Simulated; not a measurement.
# TbTe, HSE06: a self-consistent calculation at fixed positions

Program: an electronic-structure code (development build), plane waves with its own PAW datasets. The cell matches entry 1527629 of the Crystallography Open Database, at 1.014 times its volume per atom.

## Input

Lengths are in Å, energies in eV and positions fractional. Keys for the starting density, mixing and convergence are left out.

```yaml
crystal:
  lattice:
    - [0.0, 3.083112, 3.083112]
    - [3.083112, 0.0, 3.083112]
    - [3.083112, 3.083112, 0.0]
  atoms:
    - { symbol: Tb, position: [0.0, 0.0, 0.0], spin: 6.0 }
    - { symbol: Te, position: [0.5, 0.5, 0.5] }
kpoints:
  mp_grid: { grid: [3, 3, 3], shift: [0, 0, 0] }
magnetization:
  spin_polarized: true
scf:
  occupations: { method: gaussian, width: 0.0123 }
hamiltonian:
  pseudopotentials: { kind: paw }
  xc: hse06
basis:
  ecutwfc: 420
```

## Result

The hybrid ran on the mesh above. Its free energy and density were then corrected to a 5×5×5 mesh, by adding the change that a PBE run showed between the two meshes.

- Free energy: -16932.7844 eV per cell, -8466.3922 eV per atom (its zero depends on the PAW datasets)
- Valence electrons: 35
- Spin: collinear
- Total spin moment of the cell: about 6.8 μB

Electrons near each atom are the smooth valence density's integral over a sphere (radii in Å: Tb 1.40, Te 1.40). The spheres may overlap, only waves up to 11 Å⁻¹ are summed, and the values aren't ionic charges. The spin moments are the program's own, from other spheres that don't overlap.

| Atom | Electrons | Spin moment, μB |
|---|---|---|
| Tb 1 | 16.66 | 6.24 |
| Te 2 | 14.30 | -0.02 |

Long-wave Fourier components of the smooth valence density, as its integral over the cell times exp(-iG·r), in electrons:

| h k l | d, Å | Re | Im |
|---|---|---|---|
| 0 0 1 | 3.560 | 2.09 | 0.00 |
| 0 1 0 | 3.560 | 2.09 | 0.00 |
| 1 0 0 | 3.560 | 2.09 | 0.00 |
| 1 1 1 | 3.560 | 2.09 | 0.00 |
| 0 1 1 | 3.083 | 21.3 | 0.00 |
| 1 0 1 | 3.083 | 21.3 | 0.00 |
| 1 1 0 | 3.083 | 21.3 | 0.00 |
| 0 1 -1 | 2.180 | 15.1 | 0.00 |
| 1 0 -1 | 2.180 | 15.1 | 0.00 |
| 1 1 2 | 2.180 | 15.1 | 0.00 |
| 1 -1 0 | 2.180 | 15.1 | 0.00 |
| 1 2 1 | 2.180 | 15.1 | 0.00 |
| 2 1 1 | 2.180 | 15.1 | 0.00 |
| 1 1 -1 | 1.859 | 1.51 | 0.00 |

This state isn't known to be the ground state. A hybrid can settle in a wrong state on a partly filled d or f shell, so these values are doubtful.
